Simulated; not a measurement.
# O6OsMoPr2, LDA: a self-consistent calculation at fixed positions

Program: an electronic-structure code (development build), plane waves with its own PAW datasets. The cell is a known structure type with other elements put in, at an estimated volume. It was generated, and needn't be a real material.

## Input

Lengths are in Å, energies in eV and positions fractional. Keys for the starting density, mixing and convergence are left out.

```yaml
crystal:
  lattice:
    - [0.0, 5.640705, 0.0]
    - [5.640705, 0.0, 0.0]
    - [2.820353, 2.820353, -4.012723]
  atoms:
    - { symbol: O, position: [0.2426, 0.2426, 0.5148] }
    - { symbol: O, position: [0.7574, 0.7574, 0.4852] }
    - { symbol: Os, position: [0.5, 0.5, 0.0] }
    - { symbol: Mo, position: [0.0, 0.0, 0.0] }
    - { symbol: Pr, position: [0.75, 0.25, 0.5] }
    - { symbol: Pr, position: [0.25, 0.75, 0.5] }
    - { symbol: O, position: [0.2187, 0.2689, 0.0] }
    - { symbol: O, position: [0.2689, 0.7813, 0.0] }
    - { symbol: O, position: [0.7813, 0.7311, 0.0] }
    - { symbol: O, position: [0.7311, 0.2187, 0.0] }
kpoints:
  mp_grid: { grid: [4, 4, 5], shift: [0.5, 0.5, 0.0] }
magnetization:
  spin_polarized: false
scf:
  occupations: { method: fermi_dirac }
  lower_state_search: "off"
hamiltonian:
  pseudopotentials: { kind: paw }
  xc: lda
basis:
  ecutwfc: 420
```

## Result

- Free energy: -32801.9921 eV per cell, -3280.1992 eV per atom (its zero depends on the PAW datasets)
- Energy extrapolated to zero smearing: -32801.4612 eV per cell
- Valence electrons: 92
- k-points at the start of the run: 40
- Spin: not polarised

Electrons near each atom are the smooth valence density's integral over a sphere (radii in Å: O 0.95, Os 1.40, Mo 1.40, Pr 1.40). The spheres may overlap, only waves up to 11 Å⁻¹ are summed, and the values aren't ionic charges.

| Atom | Electrons |
|---|---|
| O 1 | 5.71 |
| O 2 | 5.71 |
| Os 3 | 15.23 |
| Mo 4 | 13.74 |
| Pr 5 | 10.35 |
| Pr 6 | 10.35 |
| O 7 | 5.71 |
| O 8 | 5.71 |
| O 9 | 5.71 |
| O 10 | 5.71 |

Long-wave Fourier components of the smooth valence density, as its integral over the cell times exp(-iG·r), in electrons:

| h k l | d, Å | Re | Im |
|---|---|---|---|
| 1 0 0 | 4.615 | -0.47 | 0.00 |
| 0 1 0 | 4.615 | -0.47 | 0.00 |
| 0 1 1 | 4.615 | -0.47 | 0.00 |
| 1 0 1 | 4.615 | -0.47 | 0.00 |
| 0 0 1 | 4.013 | 15.7 | 0.00 |
| 1 1 1 | 3.989 | 15.2 | 0.00 |
| 1 -1 0 | 3.989 | 15.2 | 0.00 |
| 1 1 0 | 2.829 | 17.1 | 0.00 |
| 1 1 2 | 2.829 | 17.1 | 0.00 |
| 1 -1 1 | 2.829 | 17.1 | 0.00 |
| 1 -1 -1 | 2.829 | 17.1 | 0.00 |
| 0 2 1 | 2.820 | 18.3 | 0.00 |
| 2 0 1 | 2.820 | 18.3 | 0.00 |
| 0 1 2 | 2.417 | -1.58 | 0.00 |

This state isn't known to be the ground state.
